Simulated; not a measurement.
# K2Cu2Lu2S6, a composed functional: a self-consistent calculation at fixed positions

Program: an electronic-structure code (development build), plane waves with its own PAW datasets. The cell is a known structure type with other elements put in, then strained and with its atoms displaced. It was generated, and needn't be a real material.

## Input

Lengths are in Å, energies in eV and positions fractional. Keys for the starting density, mixing and convergence are left out.

```yaml
crystal:
  lattice:
    - [4.029971, -0.004093, 0.05498]
    - [2.022041, -7.305941, -0.000415]
    - [-0.14122, -0.041579, -10.276746]
  atoms:
    - { symbol: K, position: [0.715855, 0.521628, 0.757708] }
    - { symbol: K, position: [0.239092, 0.487352, 0.252977] }
    - { symbol: Cu, position: [0.476898, 0.079543, 0.753193] }
    - { symbol: Cu, position: [0.520977, 0.904711, 0.246576] }
    - { symbol: Lu, position: [0.118574, 0.984612, 0.022885] }
    - { symbol: Lu, position: [0.898825, 0.013349, 0.481191] }
    - { symbol: S, position: [0.110991, 0.881287, 0.76755] }
    - { symbol: S, position: [0.96992, 0.133718, 0.25048] }
    - { symbol: S, position: [0.388417, 0.286966, 0.976245] }
    - { symbol: S, position: [0.627739, 0.706798, 0.460908] }
    - { symbol: S, position: [0.684431, 0.729997, 0.034016] }
    - { symbol: S, position: [0.444671, 0.268111, 0.530408] }
kpoints:
  mp_grid: { grid: [5, 3, 2], shift: [0.0, 0.5, 0.0] }
magnetization:
  spin_polarized: false
scf:
  occupations: { method: cold, width: 0.2597 }
  lower_state_search: "off"
hamiltonian:
  pseudopotentials: { kind: paw }
  xc: { exchange: { rpw86: 0.21, b88: 0.79 }, correlation: pbe }
basis:
  ecutwfc: 420
```

## Result

- Free energy: -51373.3071 eV per cell, -4281.1089 eV per atom (its zero depends on the PAW datasets)
- Energy extrapolated to zero smearing: -51373.3348 eV per cell
- Valence electrons: 142
- k-points at the start of the run: 16
- Spin: not polarised

Electrons near each atom are the smooth valence density's integral over a sphere (radii in Å: K 1.40, Cu 1.40, Lu 1.40, S 1.32). The spheres may overlap, only waves up to 11 Å⁻¹ are summed, and the values aren't ionic charges.

| Atom | Electrons |
|---|---|
| K 1 | 7.83 |
| K 2 | 7.85 |
| Cu 3 | 18.18 |
| Cu 4 | 18.33 |
| Lu 5 | 22.84 |
| Lu 6 | 22.91 |
| S 7 | 5.25 |
| S 8 | 5.36 |
| S 9 | 5.12 |
| S 10 | 5.15 |
| S 11 | 5.27 |
| S 12 | 5.33 |

Long-wave Fourier components of the smooth valence density, as its integral over the cell times exp(-iG·r), in electrons:

| h k l | d, Å | Re | Im |
|---|---|---|---|
| 0 0 1 | 10.274 | 1.62 | -6.97 |
| 0 1 0 | 7.304 | 64.2 | 1.84 |
| 0 1 1 | 5.975 | 14.5 | 0.36 |
| 0 1 -1 | 5.931 | -12.8 | 8.98 |
| 0 0 2 | 5.137 | 1.08 | 0.78 |
| 0 1 2 | 4.217 | 15.6 | -3.20 |
| 0 1 -2 | 4.186 | 14.5 | -0.02 |
| 1 1 0 | 3.886 | 1.35 | -3.50 |
| 1 0 0 | 3.882 | -6.68 | -1.22 |
| 1 0 -1 | 3.666 | 2.90 | -17.9 |
| 1 1 -1 | 3.664 | 2.57 | -18.8 |
| 0 2 0 | 3.652 | 49.8 | 0.92 |
| 1 1 1 | 3.606 | -9.01 | -22.7 |
| 1 0 1 | 3.597 | -3.29 | -30.3 |

This state isn't known to be the ground state.
